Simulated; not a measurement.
# GeRh2Si2, PBEsol: a self-consistent calculation at fixed positions

Program: an electronic-structure code (development build), plane waves with its own PAW datasets. The cell is a known structure type with other elements put in, at an estimated volume. It was generated, and needn't be a real material.

## Input

Lengths are in Å, energies in eV and positions fractional. Keys for the starting density, mixing and convergence are left out.

```yaml
crystal:
  lattice:
    - [0.0, 3.887972, 0.0]
    - [3.887972, 0.0, 0.0]
    - [1.943986, 1.943986, -4.863859]
  atoms:
    - { symbol: Ge, position: [0.0, 0.0, 0.0] }
    - { symbol: Rh, position: [0.75, 0.25, 0.5] }
    - { symbol: Rh, position: [0.25, 0.75, 0.5] }
    - { symbol: Si, position: [0.383, 0.383, 0.234] }
    - { symbol: Si, position: [0.617, 0.617, 0.766] }
kpoints:
  mp_grid: { grid: [5, 5, 4], shift: [0.5, 0.5, 0.0] }
magnetization:
  spin_polarized: false
scf:
  occupations: { method: fermi_dirac }
  lower_state_search: "off"
hamiltonian:
  pseudopotentials: { kind: paw }
  xc: pbesol
basis:
  ecutwfc: 420
```

## Result

- Free energy: -18175.7723 eV per cell, -3635.1545 eV per atom (its zero depends on the PAW datasets)
- Energy extrapolated to zero smearing: -18175.7300 eV per cell
- Valence electrons: 56
- k-points at the start of the run: 33
- Spin: not polarised

Electrons near each atom are the smooth valence density's integral over a sphere (radii in Å: Ge 1.40, Rh 1.40, Si 1.40). The spheres may overlap, only waves up to 11 Å⁻¹ are summed, and the values aren't ionic charges.

| Atom | Electrons |
|---|---|
| Ge 1 | 12.65 |
| Rh 2 | 16.77 |
| Rh 3 | 16.77 |
| Si 4 | 4.11 |
| Si 5 | 4.11 |

Long-wave Fourier components of the smooth valence density, as its integral over the cell times exp(-iG·r), in electrons:

| h k l | d, Å | Re | Im |
|---|---|---|---|
| 0 0 1 | 4.864 | -15.9 | 0.00 |
| 0 1 0 | 3.610 | 8.10 | 0.00 |
| 0 1 1 | 3.610 | 8.10 | 0.00 |
| 1 0 0 | 3.610 | 8.10 | 0.00 |
| 1 0 1 | 3.610 | 8.10 | 0.00 |
| 1 1 1 | 2.749 | -9.05 | 0.00 |
| 1 -1 0 | 2.749 | -9.05 | 0.00 |
| 0 1 2 | 2.490 | 9.21 | 0.00 |
| 0 1 -1 | 2.490 | 9.21 | 0.00 |
| 1 0 2 | 2.490 | 9.21 | 0.00 |
| 1 0 -1 | 2.490 | 9.21 | 0.00 |
| 0 0 2 | 2.432 | 24.9 | 0.00 |
| 1 1 0 | 2.393 | 25.4 | 0.00 |
| 1 1 2 | 2.393 | 25.4 | 0.00 |

This state isn't known to be the ground state.
